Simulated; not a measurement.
# Ag2GdIn, r2SCAN +U: a self-consistent calculation at fixed positions

Program: an electronic-structure code (development build), plane waves with its own PAW datasets. The cell is a slab in vacuum. It was generated, and needn't be a real material.

## Input

Lengths are in Å, energies in eV and positions fractional. Keys for the starting density, mixing and convergence are left out.

```yaml
crystal:
  lattice:
    - [4.87917, 0.0, 0.0]
    - [2.421543, -4.217062, 0.0]
    - [0.0, 0.0, 20.22971644]
  atoms:
    - { symbol: Ag, position: [0.336546, 0.30964, 0.42017396] }
    - { symbol: Ag, position: [0.950761, 0.990188, 0.5217762] }
    - { symbol: Gd, position: [0.201094, 0.354659, 0.57982604], spin: 7.0 }
    - { symbol: In, position: [0.615287, 0.610991, 0.48633898] }
kpoints:
  mp_grid: { grid: [4, 4, 1], shift: [0.0, 0.0, 0.0] }
magnetization:
  spin_polarized: true
scf:
  occupations: { method: cold, width: 0.0236 }
hamiltonian:
  pseudopotentials: { kind: paw }
  xc: r2scan
  hubbard:
    sites: [{ species: Gd, l: f, u: 2.8, j: 0.68 }]
    projectors: all-electron-ortho-atomic
efield:
  axis: 3
  dipole_correction: true
basis:
  ecutwfc: 500
```

## Result

- Free energy: -30163.8969 eV per cell, -7540.9742 eV per atom (its zero depends on the PAW datasets)
- Energy extrapolated to zero smearing: -30163.8970 eV per cell
- Valence electrons: 69
- k-points at the start of the run: 10
- Spin: collinear
- Total spin moment of the cell: about 8.1 μB

Electrons near each atom are the smooth valence density's integral over a sphere (radii in Å: Ag 1.40, Gd 1.40, In 1.40). The spheres may overlap, only waves up to 11 Å⁻¹ are summed, and the values aren't ionic charges. The spin moments are the program's own, from other spheres that don't overlap.

| Atom | Electrons | Spin moment, μB |
|---|---|---|
| Ag 1 | 17.91 | 0.01 |
| Ag 2 | 18.14 | 0.02 |
| Gd 3 | 15.59 | 7.28 |
| In 4 | 11.46 | 0.03 |

Eigenvalues of the Hubbard occupation matrices (spin up; spin down):

- Gd 3 4f: 1.00 1.00 1.00 1.00 1.00 1.00 1.00; 0.00 0.00 0.00 0.00 0.00 0.00 0.00

Long-wave Fourier components of the smooth valence density, as its integral over the cell times exp(-iG·r), in electrons:

| h k l | d, Å | Re | Im |
|---|---|---|---|
| 0 0 1 | 20.230 | -63.4 | 0.92 |
| 0 0 2 | 10.115 | 48.6 | -1.64 |
| 0 0 3 | 6.743 | -29.4 | 2.33 |
| 0 0 4 | 5.057 | 11.0 | -3.24 |
| 1 0 0 | 4.231 | 3.48 | -14.4 |
| 0 1 0 | 4.217 | -5.58 | -17.3 |
| 1 1 0 | 4.215 | -5.64 | 12.6 |
| 1 0 1 | 4.142 | -4.31 | 19.4 |
| 1 0 -1 | 4.142 | -3.34 | 3.05 |
| 0 1 1 | 4.128 | 2.47 | 15.9 |
| 0 1 -1 | 4.128 | 5.52 | 12.6 |
| 1 1 1 | 4.127 | 5.28 | -10.0 |
| 1 1 -1 | 4.127 | 1.04 | -11.0 |
| 0 0 5 | 4.046 | 2.24 | 4.44 |

This state isn't known to be the ground state.
